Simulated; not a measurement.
# LiRuF6, a composed functional: a self-consistent calculation at fixed positions

Program: an electronic-structure code (development build), plane waves with its own PAW datasets. The cell is a known structure type with other elements put in, then strained and with its atoms displaced. It was generated, and needn't be a real material.

## Input

Lengths are in Å, energies in eV and positions fractional. Keys for the starting density, mixing and convergence are left out.

```yaml
crystal:
  lattice:
    - [2.651027, 4.419915, -0.000635]
    - [-2.441887, 4.299168, -0.047322]
    - [-2.469704, 1.367957, 4.481966]
  atoms:
    - { symbol: Li, position: [0.454902, 0.013666, 0.485985] }
    - { symbol: Ru, position: [0.992738, 0.980706, 0.990751] }
    - { symbol: F, position: [0.270457, 0.14265, 0.767992] }
    - { symbol: F, position: [0.660997, 0.43581, 0.7796] }
    - { symbol: F, position: [0.905967, 0.86709, 0.77912] }
    - { symbol: F, position: [0.813808, 0.804365, 0.252702] }
    - { symbol: F, position: [0.340902, 0.526682, 0.235948] }
    - { symbol: F, position: [0.114682, 0.117844, 0.243589] }
kpoints:
  mp_grid: { grid: [4, 5, 4], shift: [0.5, 0.0, 0.0] }
magnetization:
  spin_polarized: false
scf:
  occupations: { method: fermi_dirac, width: 0.0203 }
  lower_state_search: "off"
hamiltonian:
  pseudopotentials: { kind: paw }
  xc: { exchange: rpbe, correlation: none }
basis:
  ecutwfc: 420
```

## Result

- Free energy: -10835.1170 eV per cell, -1354.3896 eV per atom (its zero depends on the PAW datasets)
- Energy extrapolated to zero smearing: -10835.1025 eV per cell
- Valence electrons: 61
- k-points at the start of the run: 40
- Spin: not polarised

Electrons near each atom are the smooth valence density's integral over a sphere (radii in Å: Li 1.40, Ru 1.40, F 0.96). The spheres may overlap, only waves up to 11 Å⁻¹ are summed, and the values aren't ionic charges.

| Atom | Electrons |
|---|---|
| Li 1 | 3.30 |
| Ru 2 | 17.26 |
| F 3 | 6.65 |
| F 4 | 6.77 |
| F 5 | 6.94 |
| F 6 | 6.73 |
| F 7 | 6.76 |
| F 8 | 6.71 |

Long-wave Fourier components of the smooth valence density, as the integral over the cell of the density times exp(-iG·r), in electrons:

| h k l | d, Å | Re | Im |
|---|---|---|---|
| 0 0 1 | 4.513 | 13.6 | 0.18 |
| 1 0 0 | 4.274 | 14.4 | -1.30 |
| 1 1 0 | 4.160 | 10.2 | 3.31 |
| 0 1 1 | 4.077 | 14.3 | 3.42 |
| 1 0 -1 | 3.722 | 18.5 | 3.14 |
| 0 1 0 | 3.669 | 15.4 | 1.00 |
| 1 1 1 | 3.643 | 16.4 | 3.38 |
| 1 0 1 | 2.716 | 5.17 | -0.56 |
| 1 1 -1 | 2.688 | 8.18 | 1.02 |
| 0 1 2 | 2.633 | 7.34 | 3.07 |
| 2 1 0 | 2.575 | -0.62 | 5.58 |
| 1 -1 -1 | 2.544 | -2.60 | 1.28 |
| 1 2 1 | 2.472 | -8.72 | 2.41 |
| 0 1 -1 | 2.315 | 1.40 | -0.79 |

This state isn't known to be the ground state.
